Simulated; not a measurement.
# Cs2Sn2Ge6, PBE: a self-consistent calculation at fixed positions

Program: an electronic-structure code (development build), plane waves with its own PAW datasets. The cell is a crystal's, with a point defect. It was generated, and needn't be a real material.

## Input

Lengths are in Å, energies in eV and positions fractional. Keys for the starting density, mixing and convergence are left out.

```yaml
crystal:
  lattice:
    - [0.002067, 4.858079, 4.839535]
    - [5.18735, -0.137402, 4.979004]
    - [4.969984, 4.780181, 0.079964]
  atoms:
    - { symbol: Cs, position: [0.249682, 0.248047, 0.245368] }
    - { symbol: Cs, position: [0.747852, 0.737543, 0.756071] }
    - { symbol: Sn, position: [0.000711, 0.005537, 0.012297] }
    - { symbol: Ge, position: [0.748262, 0.245057, 0.240347] }
    - { symbol: Ge, position: [0.236244, 0.760215, 0.246104] }
    - { symbol: Ge, position: [0.23389, 0.7565, 0.772614] }
    - { symbol: Ge, position: [0.759355, 0.224363, 0.771198] }
    - { symbol: Ge, position: [0.244452, 0.240564, 0.755961] }
    - { symbol: Ge, position: [0.7566, 0.765612, 0.240849] }
    - { symbol: Sn, position: [0.422017, 0.532978, 0.527208] }
kpoints:
  mp_grid: { grid: [3, 3, 3], shift: [0.5, 0.0, 0.0] }
magnetization:
  spin_polarized: false
scf:
  occupations: { method: fermi_dirac }
  lower_state_search: "off"
hamiltonian:
  pseudopotentials: { kind: paw }
  xc: pbe
basis:
  ecutwfc: 420
```

## Result

- Free energy: -49148.4680 eV per cell, -4914.8468 eV per atom (its zero depends on the PAW datasets)
- Energy extrapolated to zero smearing: -49148.3816 eV per cell
- Valence electrons: 130
- k-points at the start of the run: 14
- Spin: not polarised

Electrons near each atom are the smooth valence density's integral over a sphere (radii in Å: Cs 1.40, Sn 1.40, Ge 1.40). The spheres may overlap, only waves up to 11 Å⁻¹ are summed, and the values aren't ionic charges.

| Atom | Electrons |
|---|---|
| Cs 1 | 6.74 |
| Cs 2 | 6.74 |
| Sn 3 | 13.12 |
| Ge 4 | 12.85 |
| Ge 5 | 13.22 |
| Ge 6 | 13.02 |
| Ge 7 | 12.87 |
| Ge 8 | 13.14 |
| Ge 9 | 12.91 |
| Sn 10 | 12.68 |

Long-wave Fourier components of the smooth valence density, as its integral over the cell times exp(-iG·r), in electrons:

| h k l | d, Å | Re | Im |
|---|---|---|---|
| 0 1 0 | 5.894 | 5.48 | 2.11 |
| 1 1 1 | 5.682 | 5.01 | -2.67 |
| 1 0 0 | 5.678 | 5.15 | -5.50 |
| 0 0 1 | 5.565 | 6.15 | 0.89 |
| 0 1 1 | 5.070 | 34.0 | -5.13 |
| 1 0 1 | 4.884 | 34.0 | 4.00 |
| 1 1 0 | 4.866 | 34.0 | 5.27 |
| 1 -1 0 | 3.595 | 3.89 | 5.77 |
| 1 2 1 | 3.590 | 5.76 | 0.21 |
| 0 1 -1 | 3.466 | 5.60 | -0.31 |
| 1 1 2 | 3.445 | 5.37 | -0.43 |
| 1 0 -1 | 3.436 | 3.36 | 6.04 |
| 2 1 1 | 3.429 | 3.39 | 5.73 |
| 0 2 1 | 3.115 | 3.15 | 3.65 |

This state isn't known to be the ground state.
